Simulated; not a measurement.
# I5CdCs2Pt, r2SCAN: a self-consistent calculation at fixed positions

Program: an electronic-structure code (development build), plane waves with its own PAW datasets. The cell is a crystal's, with a point defect. It was generated, and needn't be a real material.

## Input

Lengths are in Å, energies in eV and positions fractional. Keys for the starting density, mixing and convergence are left out.

```yaml
crystal:
  lattice:
    - [-0.073184, 5.81584, 5.770001]
    - [5.500848, -0.028533, 5.725351]
    - [5.466239, 5.73658, 0.006076]
  atoms:
    - { symbol: I, position: [0.778538, 0.241956, 0.249221] }
    - { symbol: I, position: [0.237619, 0.749502, 0.216685] }
    - { symbol: I, position: [0.234423, 0.759976, 0.765179] }
    - { symbol: Cd, position: [0.761952, 0.230995, 0.770303] }
    - { symbol: I, position: [0.213966, 0.236081, 0.767956] }
    - { symbol: I, position: [0.789099, 0.76309, 0.233421] }
    - { symbol: Cs, position: [0.229347, 0.255554, 0.257252] }
    - { symbol: Cs, position: [0.734403, 0.754809, 0.73796] }
    - { symbol: Pt, position: [0.99913, 0.004438, 0.001523] }
kpoints:
  mp_grid: { grid: [3, 3, 3], shift: [0.0, 0.0, 0.5] }
magnetization:
  spin_polarized: false
scf:
  occupations: { method: cold, width: 0.0232 }
  lower_state_search: "off"
hamiltonian:
  pseudopotentials: { kind: paw }
  xc: r2scan
basis:
  ecutwfc: 500
```

## Result

- Free energy: -69823.7201 eV per cell, -7758.1911 eV per atom (its zero depends on the PAW datasets)
- Energy extrapolated to zero smearing: -69823.7200 eV per cell
- Valence electrons: 141
- k-points at the start of the run: 14
- Spin: not polarised

Electrons near each atom are the smooth valence density's integral over a sphere (radii in Å: I 1.40, Cd 1.40, Cs 1.40, Pt 1.40). The spheres may overlap, only waves up to 11 Å⁻¹ are summed, and the values aren't ionic charges.

| Atom | Electrons |
|---|---|
| I 1 | 15.11 |
| I 2 | 15.14 |
| I 3 | 15.11 |
| Cd 4 | 18.64 |
| I 5 | 15.15 |
| I 6 | 15.15 |
| Cs 7 | 6.68 |
| Cs 8 | 6.68 |
| Pt 9 | 17.13 |

Long-wave Fourier components of the smooth valence density, as its integral over the cell times exp(-iG·r), in electrons:

| h k l | d, Å | Re | Im |
|---|---|---|---|
| 1 0 0 | 6.636 | 30.0 | 2.87 |
| 0 1 0 | 6.568 | 22.3 | -3.33 |
| 1 1 1 | 6.521 | 27.8 | 3.14 |
| 0 0 1 | 6.514 | 25.3 | 2.93 |
| 1 0 1 | 5.790 | 29.3 | -5.10 |
| 1 1 0 | 5.744 | 36.1 | -0.59 |
| 0 1 1 | 5.519 | 34.5 | 3.93 |
| 2 1 1 | 4.096 | -2.85 | -3.15 |
| 0 1 -1 | 4.060 | -4.51 | -1.22 |
| 1 -1 0 | 4.033 | -5.23 | 4.55 |
| 1 0 -1 | 3.993 | 2.70 | 0.33 |
| 1 2 1 | 3.967 | 1.60 | 6.54 |
| 1 1 2 | 3.957 | -3.91 | 0.88 |
| 2 0 1 | 3.502 | 17.5 | -4.09 |

This state isn't known to be the ground state.
